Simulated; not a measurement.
# Lu2Co4, r2SCAN: a self-consistent calculation at fixed positions

Program: an electronic-structure code (development build), plane waves with its own PAW datasets. The cell is strained, with displaced atoms. It was generated, and needn't be a real material.

## Input

Lengths are in Å, energies in eV and positions fractional. Keys for the starting density, mixing and convergence are left out.

```yaml
crystal:
  lattice:
    - [0.04121, 3.591169, 3.582102]
    - [3.465495, 0.123135, 3.500177]
    - [3.617499, 3.661247, -0.028869]
  atoms:
    - { symbol: Lu, position: [0.002301, 0.031912, 0.962863] }
    - { symbol: Lu, position: [0.26582, 0.234699, 0.243244] }
    - { symbol: Co, position: [0.690581, 0.606509, 0.623903] }
    - { symbol: Co, position: [0.110213, 0.646739, 0.649353] }
    - { symbol: Co, position: [0.598373, 0.632323, 0.203489] }
    - { symbol: Co, position: [0.651607, 0.091949, 0.618713] }
kpoints:
  mp_grid: { grid: [5, 5, 4], shift: [0.5, 0.0, 0.5] }
magnetization:
  spin_polarized: false
scf:
  occupations: { method: fermi_dirac }
  lower_state_search: "off"
hamiltonian:
  pseudopotentials: { kind: paw }
  xc: r2scan
basis:
  ecutwfc: 500
```

## Result

- Free energy: -50013.0755 eV per cell, -8335.5126 eV per atom (its zero depends on the PAW datasets)
- Energy extrapolated to zero smearing: -50012.9351 eV per cell
- Valence electrons: 118
- k-points at the start of the run: 50
- Spin: not polarised

Electrons near each atom are the smooth valence density's integral over a sphere (radii in Å: Lu 1.40, Co 1.39). The spheres may overlap, only waves up to 11 Å⁻¹ are summed, and the values aren't ionic charges.

| Atom | Electrons |
|---|---|
| Lu 1 | 23.13 |
| Lu 2 | 23.10 |
| Co 3 | 16.96 |
| Co 4 | 16.99 |
| Co 5 | 16.85 |
| Co 6 | 16.96 |

Long-wave Fourier components of the smooth valence density, as the integral over the cell of the density times exp(-iG·r), in electrons:

| h k l | d, Å | Re | Im |
|---|---|---|---|
| 0 0 1 | 4.192 | -4.83 | 2.34 |
| 1 1 1 | 4.146 | -2.59 | 2.56 |
| 1 0 0 | 4.082 | 3.79 | 4.06 |
| 0 1 0 | 3.957 | 3.81 | -0.69 |
| 1 0 1 | 3.560 | -2.37 | 5.67 |
| 1 1 0 | 3.554 | -2.74 | -3.31 |
| 0 1 1 | 3.516 | 1.64 | -3.65 |
| 1 1 2 | 2.573 | 34.3 | 14.6 |
| 1 0 -1 | 2.540 | 31.7 | -22.8 |
| 2 1 1 | 2.536 | 33.2 | 4.42 |
| 0 1 -1 | 2.495 | 30.1 | -10.9 |
| 1 2 1 | 2.460 | 28.7 | -10.2 |
| 1 -1 0 | 2.436 | 28.5 | -1.84 |
| 2 1 2 | 2.181 | 13.1 | -32.2 |

This state isn't known to be the ground state. Spin polarisation was switched off, and a magnetic state may lie much lower.
